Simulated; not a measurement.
# Bi2IO4Lu, PBE: a self-consistent calculation at fixed positions

Program: an electronic-structure code (development build), plane waves with its own PAW datasets. The cell is strained, with displaced atoms. It was generated, and needn't be a real material.

## Input

Lengths are in Å, energies in eV and positions fractional. Keys for the starting density, mixing and convergence are left out.

```yaml
crystal:
  lattice:
    - [3.981337, -0.018074, -0.002217]
    - [-0.018074, 3.794489, -0.04731]
    - [-0.005467, -0.116635, 9.681825]
  atoms:
    - { symbol: Bi, position: [0.491661, 0.473946, 0.741124] }
    - { symbol: Bi, position: [0.51173, 0.506171, 0.256389] }
    - { symbol: I, position: [0.963844, 0.012106, 0.510071] }
    - { symbol: O, position: [0.485921, 0.008375, 0.852662] }
    - { symbol: O, position: [0.995928, 0.500566, 0.864931] }
    - { symbol: O, position: [0.529699, 0.035063, 0.14832] }
    - { symbol: O, position: [0.989563, 0.457398, 0.135889] }
    - { symbol: Lu, position: [0.969645, 0.973367, 0.999412] }
kpoints:
  mp_grid: { grid: [5, 5, 2], shift: [0.0, 0.0, 0.5] }
magnetization:
  spin_polarized: false
scf:
  occupations: { method: fermi_dirac }
  lower_state_search: "off"
hamiltonian:
  pseudopotentials: { kind: paw }
  xc: pbe
total_charge: -1
basis:
  ecutwfc: 420
```

## Result

- Free energy: -49299.6477 eV per cell, -6162.4560 eV per atom (its zero depends on the PAW datasets)
- Energy extrapolated to zero smearing: -49299.5945 eV per cell
- Valence electrons: 97
- k-points at the start of the run: 25
- Spin: not polarised

Electrons near each atom are the smooth valence density's integral over a sphere (radii in Å: Bi 1.40, I 1.40, O 0.95, Lu 1.40). The spheres may overlap, only waves up to 11 Å⁻¹ are summed, and the values aren't ionic charges.

| Atom | Electrons |
|---|---|
| Bi 1 | 12.89 |
| Bi 2 | 12.94 |
| I 3 | 15.20 |
| O 4 | 5.73 |
| O 5 | 5.71 |
| O 6 | 5.75 |
| O 7 | 5.71 |
| Lu 8 | 23.00 |

Long-wave Fourier components of the smooth valence density, as its integral over the cell times exp(-iG·r), in electrons:

| h k l | d, Å | Re | Im |
|---|---|---|---|
| 0 0 1 | 9.680 | 21.2 | 1.05 |
| 0 0 2 | 4.840 | 7.74 | -1.89 |
| 1 0 0 | 3.981 | 11.6 | 7.71 |
| 0 1 0 | 3.793 | 11.8 | -1.57 |
| 1 0 -1 | 3.684 | 6.63 | 0.78 |
| 1 0 1 | 3.680 | 11.1 | 2.31 |
| 0 1 -1 | 3.562 | 7.16 | 1.52 |
| 0 1 1 | 3.503 | 7.61 | 3.26 |
| 0 0 3 | 3.227 | -6.87 | 2.43 |
| 1 0 -2 | 3.077 | 43.0 | 6.23 |
| 1 0 2 | 3.073 | 46.0 | 4.32 |
| 0 1 -2 | 3.022 | 43.7 | 4.52 |
| 0 1 2 | 2.951 | 38.4 | 2.51 |
| 1 -1 0 | 2.759 | 22.6 | 2.19 |

This state isn't known to be the ground state.
